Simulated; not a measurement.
# Rb2O4Yb2, PBE +U: a self-consistent calculation at fixed positions

Program: an electronic-structure code (development build), plane waves with its own PAW datasets. The cell matches entry 1528052 of the Crystallography Open Database, at 0.997 times its volume per atom.

## Input

Lengths are in Å, energies in eV and positions fractional. Keys for the starting density, mixing and convergence are left out.

```yaml
crystal:
  lattice:
    - [1.70351409, -0.98352211, 12.81548156]
    - [-1.70351409, 0.98352211, 6.40774078]
    - [1.70351409, 2.95056634, 0.0]
  symmetry: { detect: false, time_reversal: true }
  atoms:
    - { symbol: Rb, position: [0.0, 0.0, 0.0] }
    - { symbol: Rb, position: [0.5, 0.0, 0.5] }
    - { symbol: O, position: [0.223, 0.223, 0.0] }
    - { symbol: O, position: [0.723, 0.223, 0.5] }
    - { symbol: O, position: [0.277, 0.777, 0.5] }
    - { symbol: O, position: [0.777, 0.777, 0.0] }
    - { symbol: Yb, position: [0.0, 0.5, 0.5], spin: 1.0 }
    - { symbol: Yb, position: [0.5, 0.5, 0.0], spin: 1.0 }
kpoints:
  mp_grid: { grid: [3, 6, 5], shift: [0.5, 0.5, 0.0] }
magnetization:
  spin_polarized: true
scf:
  occupations: { method: fermi_dirac, width: 0.1005 }
  lower_state_search: standard
hamiltonian:
  pseudopotentials: { kind: paw }
  xc: pbe
  hubbard:
    projectors: all-electron-ortho-atomic
    sites: [{ species: Yb, l: f, u: 6.91, j: 0.71 }]
basis:
  ecutwfc: 420
```

## Result

- Free energy: -36402.0841 eV per cell, -4550.2605 eV per atom (its zero depends on the PAW datasets)
- Energy extrapolated to zero smearing: -36402.0841 eV per cell
- Valence electrons: 90
- k-points at the start of the run: 45
- Spin: collinear
- Total spin moment of the cell: about 0.0 μB

Electrons near each atom are the smooth valence density's integral over a sphere (radii in Å: Rb 1.40, O 0.95, Yb 1.40). The spheres may overlap, only waves up to 11 Å⁻¹ are summed, and the values aren't ionic charges. The spin moments are the program's own, from other spheres that don't overlap.

| Atom | Electrons | Spin moment, μB |
|---|---|---|
| Rb 1 | 7.54 | 0.00 |
| Rb 2 | 7.54 | 0.00 |
| O 3 | 5.70 | 0.01 |
| O 4 | 5.70 | -0.01 |
| O 5 | 5.70 | -0.01 |
| O 6 | 5.70 | 0.01 |
| Yb 7 | 22.21 | 0.96 |
| Yb 8 | 22.21 | -0.96 |

Long-wave Fourier components of the smooth valence density, as the integral over the cell of the density times exp(-iG·r), in electrons:

| h k l | d, Å | Re | Im |
|---|---|---|---|
| 2 1 0 | 6.408 | -39.8 | 0.00 |
| 4 2 0 | 3.204 | 32.7 | 0.00 |
| 1 0 1 | 2.916 | -20.9 | 0.00 |
| 0 1 0 | 2.916 | -20.9 | 0.00 |
| 1 0 -1 | 2.916 | -20.9 | 0.00 |
| 1 1 -1 | 2.821 | 22.4 | 0.00 |
| 2 0 0 | 2.821 | 22.4 | 0.00 |
| 1 1 1 | 2.821 | 22.4 | 0.00 |
| 3 1 1 | 2.514 | 47.9 | 0.00 |
| 2 2 0 | 2.514 | 47.9 | 0.00 |
| 3 1 -1 | 2.514 | 47.9 | 0.00 |
| 3 2 -1 | 2.341 | -10.8 | 0.00 |
| 4 1 0 | 2.341 | -10.8 | 0.00 |
| 3 2 1 | 2.341 | -10.8 | 0.00 |

This state isn't known to be the ground state.
